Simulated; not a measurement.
# SnYLi2S4, PBE: a self-consistent calculation at fixed positions

Program: an electronic-structure code (development build), plane waves with its own PAW datasets. The cell is a known structure type with other elements put in, at an estimated volume. It was generated, and needn't be a real material.

## Input

Lengths are in Å, energies in eV and positions fractional. Keys for the starting density, mixing and convergence are left out.

```yaml
crystal:
  lattice:
    - [-3.273178, 3.273178, 3.892029]
    - [3.273178, -3.273178, 3.892029]
    - [3.273178, 3.273178, -3.892029]
  atoms:
    - { symbol: Sn, position: [0.0, 0.0, 0.0] }
    - { symbol: "Y", position: [0.5, 0.5, 0.0] }
    - { symbol: Li, position: [0.25, 0.75, 0.5] }
    - { symbol: Li, position: [0.75, 0.25, 0.5] }
    - { symbol: S, position: [0.03526, 0.03526, 0.4132] }
    - { symbol: S, position: [0.96474, 0.37794, 0.0] }
    - { symbol: S, position: [0.62206, 0.62206, 0.5868] }
    - { symbol: S, position: [0.37794, 0.96474, 0.0] }
kpoints:
  mp_grid: { grid: [4, 4, 4], shift: [0.5, 0.5, 0.5] }
magnetization:
  spin_polarized: false
scf:
  occupations: { method: fermi_dirac }
  lower_state_search: "off"
hamiltonian:
  pseudopotentials: { kind: paw }
  xc: pbe
basis:
  ecutwfc: 420
```

## Result

- Free energy: -13898.4841 eV per cell, -1737.3105 eV per atom (its zero depends on the PAW datasets)
- Energy extrapolated to zero smearing: -13898.4148 eV per cell
- Valence electrons: 55
- k-points at the start of the run: 11
- Spin: not polarised

Electrons near each atom are the smooth valence density's integral over a sphere (radii in Å: Sn 1.40, Y 1.40, Li 1.40, S 1.32). The spheres may overlap, only waves up to 11 Å⁻¹ are summed, and the values aren't ionic charges.

| Atom | Electrons |
|---|---|
| Sn 1 | 12.62 |
| Y 2 | 8.67 |
| Li 3 | 2.90 |
| Li 4 | 2.90 |
| S 5 | 5.42 |
| S 6 | 5.42 |
| S 7 | 5.42 |
| S 8 | 5.42 |

Long-wave Fourier components of the smooth valence density, as its integral over the cell times exp(-iG·r), in electrons:

| h k l | d, Å | Re | Im |
|---|---|---|---|
| 0 1 0 | 5.010 | 5.49 | 0.00 |
| 0 1 -1 | 5.010 | 5.49 | 0.00 |
| 1 0 0 | 5.010 | 5.49 | 0.00 |
| 1 0 -1 | 5.010 | 5.49 | 0.00 |
| 0 0 1 | 4.629 | 14.9 | 0.00 |
| 1 -1 0 | 4.629 | 14.9 | 0.00 |
| 1 1 -1 | 3.892 | 3.81 | 0.00 |
| 1 -1 1 | 3.273 | 7.77 | 0.00 |
| 1 -1 -1 | 3.273 | 7.77 | 0.00 |
| 0 2 -1 | 2.979 | 16.5 | 8.25 |
| 1 1 0 | 2.979 | 16.5 | -8.25 |
| 1 1 -2 | 2.979 | 16.5 | -8.25 |
| 2 0 -1 | 2.979 | 16.5 | 8.25 |
| 1 -2 0 | 2.740 | 1.81 | -4.02 |

This state isn't known to be the ground state.
